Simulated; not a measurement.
# Sr8O7, r2SCAN: a self-consistent calculation at fixed positions

Program: an electronic-structure code (development build), plane waves with its own PAW datasets. The cell is a crystal's, with a point defect. It was generated, and needn't be a real material.

## Input

Lengths are in Å, energies in eV and positions fractional. Keys for the starting density, mixing and convergence are left out.

```yaml
crystal:
  lattice:
    - [0.0, 5.15234374, 5.15234374]
    - [5.15234374, 0.0, 5.15234374]
    - [5.15234374, 5.15234374, 0.0]
  atoms:
    - { symbol: Sr, position: [0.0, 0.0, 0.0] }
    - { symbol: Sr, position: [0.007602857, 0.007602857, 0.492397143], spin: 0.1667 }
    - { symbol: Sr, position: [0.007602857, 0.492397143, 0.007602857], spin: 0.1667 }
    - { symbol: Sr, position: [0.007602857, 0.492397143, 0.492397143], spin: 0.1667 }
    - { symbol: Sr, position: [0.492397143, 0.007602857, 0.007602857], spin: 0.1667 }
    - { symbol: Sr, position: [0.492397143, 0.007602857, 0.492397143], spin: 0.1667 }
    - { symbol: Sr, position: [0.492397143, 0.492397143, 0.007602857], spin: 0.1667 }
    - { symbol: Sr, position: [0.5, 0.5, 0.5] }
    - { symbol: O, position: [0.25, 0.25, 0.25] }
    - { symbol: O, position: [0.25, 0.25, 0.75] }
    - { symbol: O, position: [0.25, 0.75, 0.25] }
    - { symbol: O, position: [0.25, 0.75, 0.75] }
    - { symbol: O, position: [0.75, 0.25, 0.25] }
    - { symbol: O, position: [0.75, 0.25, 0.75] }
    - { symbol: O, position: [0.75, 0.75, 0.25] }
kpoints:
  mp_grid: { grid: [3, 3, 3], shift: [0.0, 0.0, 0.0] }
magnetization:
  spin_polarized: true
scf:
  occupations: { method: fermi_dirac }
hamiltonian:
  pseudopotentials: { kind: paw }
  xc: r2scan
basis:
  ecutwfc: 500
total_charge: 1
```

## Result

- Free energy: -32454.1296 eV per cell, -2163.6086 eV per atom (its zero depends on the PAW datasets)
- Energy extrapolated to zero smearing: -32454.1287 eV per cell
- Valence electrons: 121
- k-points at the start of the run: 4
- Spin: collinear
- Total spin moment of the cell: about 1.0 μB

Electrons near each atom are the smooth valence density's integral over a sphere (radii in Å: Sr 1.40, O 0.95). The spheres may overlap, only waves up to 11 Å⁻¹ are summed, and the values aren't ionic charges. The spin moments are the program's own, from other spheres that don't overlap.

| Atom | Electrons | Spin moment, μB |
|---|---|---|
| Sr 1 | 8.12 | 0.00 |
| Sr 2 | 8.11 | 0.02 |
| Sr 3 | 8.11 | 0.02 |
| Sr 4 | 8.11 | 0.02 |
| Sr 5 | 8.11 | 0.02 |
| Sr 6 | 8.11 | 0.02 |
| Sr 7 | 8.11 | 0.02 |
| Sr 8 | 8.12 | 0.00 |
| O 9 | 5.69 | 0.03 |
| O 10 | 5.65 | 0.01 |
| O 11 | 5.65 | 0.01 |
| O 12 | 5.65 | 0.01 |
| O 13 | 5.65 | 0.01 |
| O 14 | 5.65 | 0.01 |
| O 15 | 5.65 | 0.01 |

Long-wave Fourier components of the smooth valence density, as its integral over the cell times exp(-iG·r), in electrons:

| h k l | d, Å | Re | Im |
|---|---|---|---|
| 0 0 1 | 5.949 | 0.00 | -8.00 |
| 0 1 0 | 5.949 | 0.00 | -8.00 |
| 1 0 0 | 5.949 | 0.00 | -8.00 |
| 1 1 1 | 5.949 | 0.00 | 8.00 |
| 0 1 1 | 5.152 | 5.75 | 0.00 |
| 1 0 1 | 5.152 | 5.75 | 0.00 |
| 1 1 0 | 5.152 | 5.75 | 0.00 |
| 0 1 -1 | 3.643 | -4.99 | 0.00 |
| 1 0 -1 | 3.643 | -4.99 | 0.00 |
| 1 1 2 | 3.643 | -4.99 | 0.00 |
| 1 -1 0 | 3.643 | -4.99 | 0.00 |
| 1 2 1 | 3.643 | -4.99 | 0.00 |
| 2 1 1 | 3.643 | -4.99 | 0.00 |
| 0 1 2 | 3.107 | 0.00 | 4.21 |

This state isn't known to be the ground state.
